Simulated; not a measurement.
# GaZn5, PBE: a self-consistent calculation at fixed positions

Program: an electronic-structure code (development build), plane waves with its own PAW datasets. The cell is a known structure type with other elements put in, then strained and with its atoms displaced. It was generated, and needn't be a real material.

## Input

Lengths are in Å, energies in eV and positions fractional. Keys for the starting density, mixing and convergence are left out.

```yaml
crystal:
  lattice:
    - [2.712806, 4.591906, -0.011343]
    - [-2.618531, 4.537476, -0.036661]
    - [0.019665, -0.021527, 4.106774]
  atoms:
    - { symbol: Ga, position: [0.994716, 0.010781, 0.979365] }
    - { symbol: Zn, position: [0.373996, 0.329964, 0.03085] }
    - { symbol: Zn, position: [0.680527, 0.655726, 0.003475] }
    - { symbol: Zn, position: [0.516948, 0.507549, 0.514991] }
    - { symbol: Zn, position: [0.524423, 0.974588, 0.491135] }
    - { symbol: Zn, position: [0.008763, 0.495397, 0.456] }
kpoints:
  mp_grid: { grid: [4, 4, 5], shift: [0.0, 0.0, 0.5] }
magnetization:
  spin_polarized: false
scf:
  occupations: { method: fermi_dirac }
  lower_state_search: "off"
hamiltonian:
  pseudopotentials: { kind: paw }
  xc: pbe
basis:
  ecutwfc: 420
```

## Result

- Free energy: -20377.2166 eV per cell, -3396.2028 eV per atom (its zero depends on the PAW datasets)
- Energy extrapolated to zero smearing: -20377.1833 eV per cell
- Valence electrons: 73
- k-points at the start of the run: 42
- Spin: not polarised

Electrons near each atom are the smooth valence density's integral over a sphere (radii in Å: Ga 1.40, Zn 1.40). The spheres may overlap, only waves up to 11 Å⁻¹ are summed, and the values aren't ionic charges.

| Atom | Electrons |
|---|---|
| Ga 1 | 11.68 |
| Zn 2 | 11.38 |
| Zn 3 | 11.46 |
| Zn 4 | 11.48 |
| Zn 5 | 11.42 |
| Zn 6 | 11.36 |

Long-wave Fourier components of the smooth valence density, as its integral over the cell times exp(-iG·r), in electrons:

| h k l | d, Å | Re | Im |
|---|---|---|---|
| 1 0 0 | 4.645 | -10.5 | 4.40 |
| 1 1 0 | 4.564 | -7.42 | -0.71 |
| 0 1 0 | 4.562 | -9.85 | 0.60 |
| 0 0 1 | 4.106 | 0.88 | -3.04 |
| 1 0 1 | 3.081 | 7.10 | 0.08 |
| 0 1 -1 | 3.073 | 9.79 | -5.55 |
| 1 0 -1 | 3.072 | 9.45 | 0.56 |
| 1 1 -1 | 3.069 | 8.97 | -3.82 |
| 1 1 1 | 3.037 | 12.2 | 6.87 |
| 0 1 1 | 3.032 | 7.26 | 0.74 |
| 2 1 0 | 2.666 | 15.6 | -3.04 |
| 1 -1 0 | 2.665 | 16.3 | 0.09 |
| 1 2 0 | 2.619 | 16.2 | -1.82 |
| 2 0 0 | 2.322 | 23.9 | -2.28 |

This state isn't known to be the ground state.
